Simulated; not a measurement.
# Ga4Ca, r2SCAN: a self-consistent calculation at fixed positions

Program: an electronic-structure code (development build), plane waves with its own PAW datasets. The cell is a known structure type with other elements put in, at an estimated volume, with no exact symmetry. It was generated, and needn't be a real material.

## Input

Lengths are in Å, energies in eV and positions fractional. Keys for the starting density, mixing and convergence are left out.

```yaml
crystal:
  lattice:
    - [-0.10080545, 4.29647156, 0.064823]
    - [4.24371755, -0.10080545, 0.04051685]
    - [2.01777568, 2.0119494, -5.57657845]
  atoms:
    - { symbol: Ga, position: [0.412284, 0.442209, 0.197714] }
    - { symbol: Ga, position: [0.726322, 0.640294, 0.738238] }
    - { symbol: Ca, position: [0.921355, 0.02239, 0.018334] }
    - { symbol: Ga, position: [0.753488, 0.259283, 0.490259] }
    - { symbol: Ga, position: [0.298882, 0.651177, 0.466819] }
kpoints:
  mp_grid: { grid: [5, 5, 3], shift: [0.5, 0.5, 0.5] }
magnetization:
  spin_polarized: false
scf:
  occupations: { method: fermi_dirac }
  lower_state_search: "off"
hamiltonian:
  pseudopotentials: { kind: paw }
  xc: r2scan
basis:
  ecutwfc: 500
```

## Result

- Free energy: -16983.1342 eV per cell, -3396.6268 eV per atom (its zero depends on the PAW datasets)
- Energy extrapolated to zero smearing: -16983.1099 eV per cell
- Valence electrons: 62
- k-points at the start of the run: 38
- Spin: not polarised

Electrons near each atom are the smooth valence density's integral over a sphere (radii in Å: Ga 1.40, Ca 1.40). The spheres may overlap, only waves up to 11 Å⁻¹ are summed, and the values aren't ionic charges.

| Atom | Electrons |
|---|---|
| Ga 1 | 12.43 |
| Ga 2 | 12.19 |
| Ca 3 | 8.40 |
| Ga 4 | 12.12 |
| Ga 5 | 12.38 |

Long-wave Fourier components of the smooth valence density, as its integral over the cell times exp(-iG·r), in electrons:

| h k l | d, Å | Re | Im |
|---|---|---|---|
| 0 0 1 | 5.627 | -11.9 | -3.45 |
| 1 0 0 | 4.052 | -7.38 | 8.68 |
| 0 1 0 | 3.994 | -16.2 | 1.46 |
| 1 0 1 | 3.969 | -10.5 | 6.88 |
| 0 1 1 | 3.941 | -0.03 | 2.45 |
| 1 -1 0 | 3.090 | 6.75 | 7.49 |
| 1 1 1 | 2.947 | 4.02 | -11.5 |
| 1 0 -1 | 2.869 | 18.9 | -6.05 |
| 0 1 -1 | 2.838 | 17.4 | -3.18 |
| 0 0 2 | 2.813 | 6.10 | -3.28 |
| 1 0 2 | 2.782 | 10.8 | 1.21 |
| 0 1 2 | 2.782 | 8.97 | -4.64 |
| 1 -1 -1 | 2.717 | 12.1 | -3.04 |
| 1 -1 1 | 2.700 | 27.5 | -2.10 |

This state isn't known to be the ground state.
